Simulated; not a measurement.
# Eu2As2Ag2, a composed functional: a self-consistent calculation at fixed positions

Program: an electronic-structure code (development build), plane waves with its own PAW datasets. The cell is a known structure type with other elements put in, then strained and with its atoms displaced. It was generated, and needn't be a real material.

## Input

Lengths are in Å, energies in eV and positions fractional. Keys for the starting density, mixing and convergence are left out.

```yaml
crystal:
  lattice:
    - [2.24631, 3.986766, 0.021458]
    - [-2.146347, 3.929052, 0.112058]
    - [-0.162642, 0.138383, 7.653899]
  atoms:
    - { symbol: Eu, position: [0.006299, 0.983135, 0.998597] }
    - { symbol: Eu, position: [0.015405, 0.980661, 0.504162] }
    - { symbol: As, position: [0.326347, 0.345694, 0.263369] }
    - { symbol: As, position: [0.661115, 0.664663, 0.744862] }
    - { symbol: Ag, position: [0.346638, 0.30803, 0.732303] }
    - { symbol: Ag, position: [0.67869, 0.664186, 0.250181] }
kpoints:
  mp_grid: { grid: [5, 5, 3], shift: [0.5, 0.0, 0.0] }
magnetization:
  spin_polarized: false
scf:
  occupations: { method: fermi_dirac, width: 0.0617 }
  lower_state_search: standard
hamiltonian:
  pseudopotentials: { kind: paw }
  xc: { exchange: r2scan, correlation: pbesol }
basis:
  ecutwfc: 500
```

## Result

- Free energy: -42538.4062 eV per cell, -7089.7344 eV per atom (its zero depends on the PAW datasets)
- Energy extrapolated to zero smearing: -42538.3334 eV per cell
- Valence electrons: 102
- k-points at the start of the run: 38
- Spin: not polarised

Electrons near each atom are the smooth valence density's integral over a sphere (radii in Å: Eu 1.40, As 1.40, Ag 1.40). The spheres may overlap, only waves up to 11 Å⁻¹ are summed, and the values aren't ionic charges.

| Atom | Electrons |
|---|---|
| Eu 1 | 14.72 |
| Eu 2 | 14.77 |
| As 3 | 14.27 |
| As 4 | 14.29 |
| Ag 5 | 18.28 |
| Ag 6 | 18.26 |

Long-wave Fourier components of the smooth valence density, as its integral over the cell times exp(-iG·r), in electrons:

| h k l | d, Å | Re | Im |
|---|---|---|---|
| 0 0 1 | 7.645 | -3.62 | 0.46 |
| 1 1 0 | 3.955 | -3.94 | 0.87 |
| 1 0 0 | 3.882 | -3.13 | -0.87 |
| 0 0 2 | 3.823 | -28.8 | -2.41 |
| 0 1 0 | 3.795 | -2.31 | 1.93 |
| 1 1 1 | 3.565 | -2.00 | -0.95 |
| 1 0 -1 | 3.490 | -3.15 | 4.67 |
| 0 1 1 | 3.474 | 7.44 | 4.91 |
| 1 1 -1 | 3.463 | 4.88 | -1.69 |
| 1 0 1 | 3.434 | 6.20 | 0.14 |
| 0 1 -1 | 3.328 | -4.77 | -1.42 |
| 1 1 2 | 2.799 | 40.3 | 2.01 |
| 0 1 2 | 2.769 | 37.6 | 2.25 |
| 1 0 -2 | 2.752 | 39.0 | -2.88 |

This state isn't known to be the ground state.
